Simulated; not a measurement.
# Os4Lu2, r2SCANh: a self-consistent calculation at fixed positions

Program: an electronic-structure code (development build), plane waves with its own PAW datasets. The cell is a known structure type with other elements put in, then strained and with its atoms displaced. It was generated, and needn't be a real material.

## Input

Lengths are in Å, energies in eV and positions fractional. Keys for the starting density, mixing and convergence are left out.

```yaml
crystal:
  lattice:
    - [-0.010147, 3.896591, 3.739397]
    - [3.883692, -0.087493, 3.816743]
    - [3.66564, 3.755884, 0.13056]
  atoms:
    - { symbol: Os, position: [0.695075, 0.649791, 0.535384] }
    - { symbol: Os, position: [0.137344, 0.646325, 0.624257] }
    - { symbol: Os, position: [0.621701, 0.624244, 0.155361] }
    - { symbol: Os, position: [0.634846, 0.107427, 0.625876] }
    - { symbol: Lu, position: [0.987773, 0.007444, 0.021769] }
    - { symbol: Lu, position: [0.235606, 0.272897, 0.215447] }
kpoints:
  mp_grid: { grid: [3, 2, 3], shift: [0, 0, 0] }
magnetization:
  spin_polarized: false
scf:
  occupations: { method: fermi_dirac }
hamiltonian:
  pseudopotentials: { kind: paw }
  xc: r2scanh
basis:
  ecutwfc: 500
```

## Result

The hybrid ran on the mesh above. Its free energy and density were then corrected to a 4×4×4 mesh, by adding the change that an r2SCAN run showed between the two meshes.

- Free energy: -75068.0569 eV per cell, -12511.3428 eV per atom (its zero depends on the PAW datasets)
- Valence electrons: 114
- k-points at the start of the run: 10
- Spin: not polarised

Electrons near each atom are the smooth valence density's integral over a sphere (radii in Å: Os 1.40, Lu 1.40). The spheres may overlap, only waves up to 11 Å⁻¹ are summed, and the values aren't ionic charges.

| Atom | Electrons |
|---|---|
| Os 1 | 15.22 |
| Os 2 | 15.04 |
| Os 3 | 15.21 |
| Os 4 | 14.98 |
| Lu 5 | 23.05 |
| Lu 6 | 22.98 |

Long-wave Fourier components of the smooth valence density, as the integral over the cell of the density times exp(-iG·r), in electrons:

| h k l | d, Å | Re | Im |
|---|---|---|---|
| 0 1 0 | 4.517 | 3.89 | -0.76 |
| 1 0 0 | 4.391 | 9.36 | 0.88 |
| 1 1 1 | 4.386 | -2.34 | 3.72 |
| 0 0 1 | 4.183 | 2.60 | -12.9 |
| 1 0 1 | 3.864 | 4.27 | -7.25 |
| 0 1 1 | 3.770 | 3.60 | -4.22 |
| 1 1 0 | 3.708 | -4.13 | 3.32 |
| 1 -1 0 | 2.784 | 31.9 | 4.64 |
| 1 2 1 | 2.721 | 31.6 | -5.90 |
| 2 1 1 | 2.698 | 32.6 | 8.26 |
| 0 1 -1 | 2.654 | 28.8 | -13.0 |
| 1 1 2 | 2.621 | 31.2 | -0.43 |
| 1 0 -1 | 2.573 | 27.1 | -6.48 |
| 1 -1 1 | 2.357 | 27.7 | -25.6 |

This state isn't known to be the ground state.
